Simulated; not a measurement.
# Sr2H6Fe6, r2SCAN: a self-consistent calculation at fixed positions

Program: an electronic-structure code (development build), plane waves with its own PAW datasets. The cell is a known structure type with other elements put in, at an estimated volume. It was generated, and needn't be a real material.

## Input

Lengths are in Å, energies in eV and positions fractional. Keys for the starting density, mixing and convergence are left out.

```yaml
crystal:
  lattice:
    - [0.0, 4.74902, 4.74902]
    - [4.74902, 0.0, 4.74902]
    - [4.74902, 4.74902, 0.0]
  atoms:
    - { symbol: Sr, position: [0.25, 0.25, 0.25] }
    - { symbol: Sr, position: [0.75, 0.75, 0.75] }
    - { symbol: H, position: [0.7565, 0.2435, 0.2435] }
    - { symbol: H, position: [0.2435, 0.7565, 0.2435] }
    - { symbol: H, position: [0.2435, 0.7565, 0.7565] }
    - { symbol: H, position: [0.7565, 0.2435, 0.7565] }
    - { symbol: H, position: [0.2435, 0.2435, 0.7565] }
    - { symbol: H, position: [0.7565, 0.7565, 0.2435] }
    - { symbol: Fe, position: [0.8726, 0.1274, 0.1274] }
    - { symbol: Fe, position: [0.1274, 0.8726, 0.1274] }
    - { symbol: Fe, position: [0.1274, 0.8726, 0.8726] }
    - { symbol: Fe, position: [0.8726, 0.1274, 0.8726] }
    - { symbol: Fe, position: [0.1274, 0.1274, 0.8726] }
    - { symbol: Fe, position: [0.8726, 0.8726, 0.1274] }
kpoints:
  mp_grid: { grid: [4, 4, 4], shift: [0.0, 0.0, 0.0] }
magnetization:
  spin_polarized: false
scf:
  occupations: { method: fermi_dirac, width: 0.0219 }
  lower_state_search: "off"
hamiltonian:
  pseudopotentials: { kind: paw }
  xc: r2scan
basis:
  ecutwfc: 500
```

## Result

- Free energy: -34065.6714 eV per cell, -2433.2622 eV per atom (its zero depends on the PAW datasets)
- Energy extrapolated to zero smearing: -34065.6402 eV per cell
- Valence electrons: 122
- k-points at the start of the run: 8
- Spin: not polarised

Electrons near each atom are the smooth valence density's integral over a sphere (radii in Å: Sr 1.40, H 0.66, Fe 1.40). The spheres may overlap, only waves up to 11 Å⁻¹ are summed, and the values aren't ionic charges.

| Atom | Electrons |
|---|---|
| Sr 1 | 7.92 |
| Sr 2 | 7.92 |
| H 3 | 1.23 |
| H 4 | 1.23 |
| H 5 | 1.23 |
| H 6 | 1.23 |
| H 7 | 1.23 |
| H 8 | 1.23 |
| Fe 9 | 23.47 |
| Fe 10 | 23.47 |
| Fe 11 | 23.47 |
| Fe 12 | 23.47 |
| Fe 13 | 23.47 |
| Fe 14 | 23.47 |

Long-wave Fourier components of the smooth valence density, as its integral over the cell times exp(-iG·r), in electrons:

| h k l | d, Å | Re | Im |
|---|---|---|---|
| 0 0 1 | 5.484 | 60.3 | 0.00 |
| 0 1 0 | 5.484 | 60.3 | 0.00 |
| 1 0 0 | 5.484 | 60.3 | 0.00 |
| 1 1 1 | 5.484 | 60.3 | 0.00 |
| 0 1 1 | 4.749 | 42.8 | 0.00 |
| 1 0 1 | 4.749 | 42.8 | 0.00 |
| 1 1 0 | 4.749 | 42.8 | 0.00 |
| 0 1 -1 | 3.358 | 31.8 | 0.00 |
| 1 0 -1 | 3.358 | 31.8 | 0.00 |
| 1 1 2 | 3.358 | 31.8 | 0.00 |
| 1 2 1 | 3.358 | 31.8 | 0.00 |
| 1 -1 0 | 3.358 | 31.8 | 0.00 |
| 2 1 1 | 3.358 | 31.8 | 0.00 |
| 0 1 2 | 2.864 | 14.5 | 0.00 |

This state isn't known to be the ground state.
